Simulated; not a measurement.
# Mn6P3, PBE: a self-consistent calculation at fixed positions

Program: an electronic-structure code (development build), plane waves with its own PAW datasets. The cell is disordered. It was generated, and needn't be a real material.

## Input

Lengths are in Å, energies in eV and positions fractional. Keys for the starting density, mixing and convergence are left out.

```yaml
crystal:
  lattice:
    - [5.843009, 0.023613, 0.00335]
    - [0.525163, 4.74139, -0.41844]
    - [-1.325616, -0.617254, 4.363125]
  atoms:
    - { symbol: Mn, position: [0.844517, 0.326134, 0.785908] }
    - { symbol: Mn, position: [0.59278, 0.66939, 0.088449] }
    - { symbol: Mn, position: [0.329903, 0.181147, 0.271055] }
    - { symbol: P, position: [0.505632, 0.153543, 0.82996] }
    - { symbol: P, position: [0.894551, 0.366925, 0.31389] }
    - { symbol: Mn, position: [0.374546, 0.701717, 0.546411] }
    - { symbol: Mn, position: [0.992535, 0.876876, 0.223375] }
    - { symbol: Mn, position: [0.808064, 0.799342, 0.648733] }
    - { symbol: P, position: [0.226933, 0.468591, 0.895178] }
kpoints:
  mp_grid: { grid: [3, 4, 4], shift: [0.5, 0.5, 0.0] }
magnetization:
  spin_polarized: false
scf:
  occupations: { method: fermi_dirac }
  lower_state_search: "off"
hamiltonian:
  pseudopotentials: { kind: paw }
  xc: pbe
basis:
  ecutwfc: 420
```

## Result

- Free energy: -25657.4037 eV per cell, -2850.8226 eV per atom (its zero depends on the PAW datasets)
- Energy extrapolated to zero smearing: -25657.1384 eV per cell
- Valence electrons: 105
- k-points at the start of the run: 24
- Spin: not polarised

Electrons near each atom are the smooth valence density's integral over a sphere (radii in Å: Mn 1.40, P 1.39). The spheres may overlap, only waves up to 11 Å⁻¹ are summed, and the values aren't ionic charges.

| Atom | Electrons |
|---|---|
| Mn 1 | 15.11 |
| Mn 2 | 14.99 |
| Mn 3 | 14.59 |
| P 4 | 5.13 |
| P 5 | 4.99 |
| Mn 6 | 14.71 |
| Mn 7 | 14.71 |
| Mn 8 | 14.84 |
| P 9 | 5.08 |

Long-wave Fourier components of the smooth valence density, as its integral over the cell times exp(-iG·r), in electrons:

| h k l | d, Å | Re | Im |
|---|---|---|---|
| 1 0 0 | 5.590 | -1.66 | 9.11 |
| 0 1 0 | 4.635 | -1.00 | 15.7 |
| 0 0 1 | 4.293 | -2.86 | -3.69 |
| 1 0 -1 | 3.960 | 19.0 | 5.43 |
| 1 1 0 | 3.651 | -0.08 | -8.74 |
| 0 1 -1 | 3.577 | -5.88 | 3.35 |
| 1 -1 0 | 3.490 | 16.5 | 0.18 |
| 1 1 -1 | 3.448 | -5.66 | -9.86 |
| 1 0 1 | 3.032 | -17.8 | 10.8 |
| 0 1 1 | 2.846 | -2.90 | -18.3 |
| 2 0 0 | 2.795 | -2.39 | 26.9 |
| 1 -1 1 | 2.710 | -10.1 | -23.2 |
| 1 -1 -1 | 2.707 | 18.9 | 16.4 |
| 2 0 -1 | 2.699 | 19.5 | -4.84 |

This state isn't known to be the ground state.
